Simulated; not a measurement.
# SbS4Na3, PBE: a self-consistent calculation at fixed positions

Program: an electronic-structure code (development build), plane waves with its own PAW datasets. The cell is a known structure type with other elements put in, then strained and with its atoms displaced. It was generated, and needn't be a real material.

## Input

Lengths are in Å, energies in eV and positions fractional. Keys for the starting density, mixing and convergence are left out.

```yaml
crystal:
  lattice:
    - [-3.788848, 3.77113, 3.707352]
    - [3.829842, -3.767019, 3.744235]
    - [3.69633, 3.674501, -3.703241]
  atoms:
    - { symbol: Sb, position: [0.01305, 0.983705, 0.983341] }
    - { symbol: S, position: [0.33654, 0.335582, 0.342324] }
    - { symbol: S, position: [0.608903, 0.973313, 0.035339] }
    - { symbol: S, position: [0.997568, 0.995947, 0.590636] }
    - { symbol: S, position: [0.995745, 0.631879, 0.972037] }
    - { symbol: Na, position: [0.970637, 0.460565, 0.515114] }
    - { symbol: Na, position: [0.499181, 0.021951, 0.486974] }
    - { symbol: Na, position: [0.51359, 0.490279, 0.975622] }
kpoints:
  mp_grid: { grid: [4, 4, 4], shift: [0.5, 0.5, 0.5] }
magnetization:
  spin_polarized: false
scf:
  occupations: { method: fermi_dirac }
  lower_state_search: "off"
hamiltonian:
  pseudopotentials: { kind: paw }
  xc: pbe
basis:
  ecutwfc: 420
```

## Result

- Free energy: -14557.0061 eV per cell, -1819.6258 eV per atom (its zero depends on the PAW datasets)
- Energy extrapolated to zero smearing: -14557.0057 eV per cell
- Valence electrons: 66
- k-points at the start of the run: 32
- Spin: not polarised

Electrons near each atom are the smooth valence density's integral over a sphere (radii in Å: Sb 1.40, S 1.32, Na 1.40). The spheres may overlap, only waves up to 11 Å⁻¹ are summed, and the values aren't ionic charges.

| Atom | Electrons |
|---|---|
| Sb 1 | 13.28 |
| S 2 | 5.39 |
| S 3 | 5.14 |
| S 4 | 5.18 |
| S 5 | 5.40 |
| Na 6 | 8.20 |
| Na 7 | 8.16 |
| Na 8 | 8.18 |

Long-wave Fourier components of the smooth valence density, as the integral over the cell of the density times exp(-iG·r), in electrons:

| h k l | d, Å | Re | Im |
|---|---|---|---|
| 1 -1 0 | 5.358 | 7.34 | -4.03 |
| 0 1 0 | 5.324 | 8.22 | -1.90 |
| 1 0 0 | 5.270 | 7.40 | 0.26 |
| 1 0 -1 | 5.266 | 5.62 | -4.19 |
| 0 1 -1 | 5.263 | 6.69 | 8.37 |
| 0 0 1 | 5.228 | 6.83 | 0.95 |
| 1 -1 -1 | 3.762 | 20.3 | -3.36 |
| 1 1 -1 | 3.726 | 20.3 | -1.20 |
| 1 -1 1 | 3.722 | 22.9 | -1.24 |
| 1 -2 0 | 3.098 | 1.51 | 2.49 |
| 2 -1 -1 | 3.076 | 1.08 | -5.79 |
| 1 -2 1 | 3.074 | 0.93 | 10.5 |
| 0 2 -1 | 3.069 | 1.74 | -6.14 |
| 2 -1 0 | 3.066 | 1.63 | -7.92 |

This state isn't known to be the ground state.
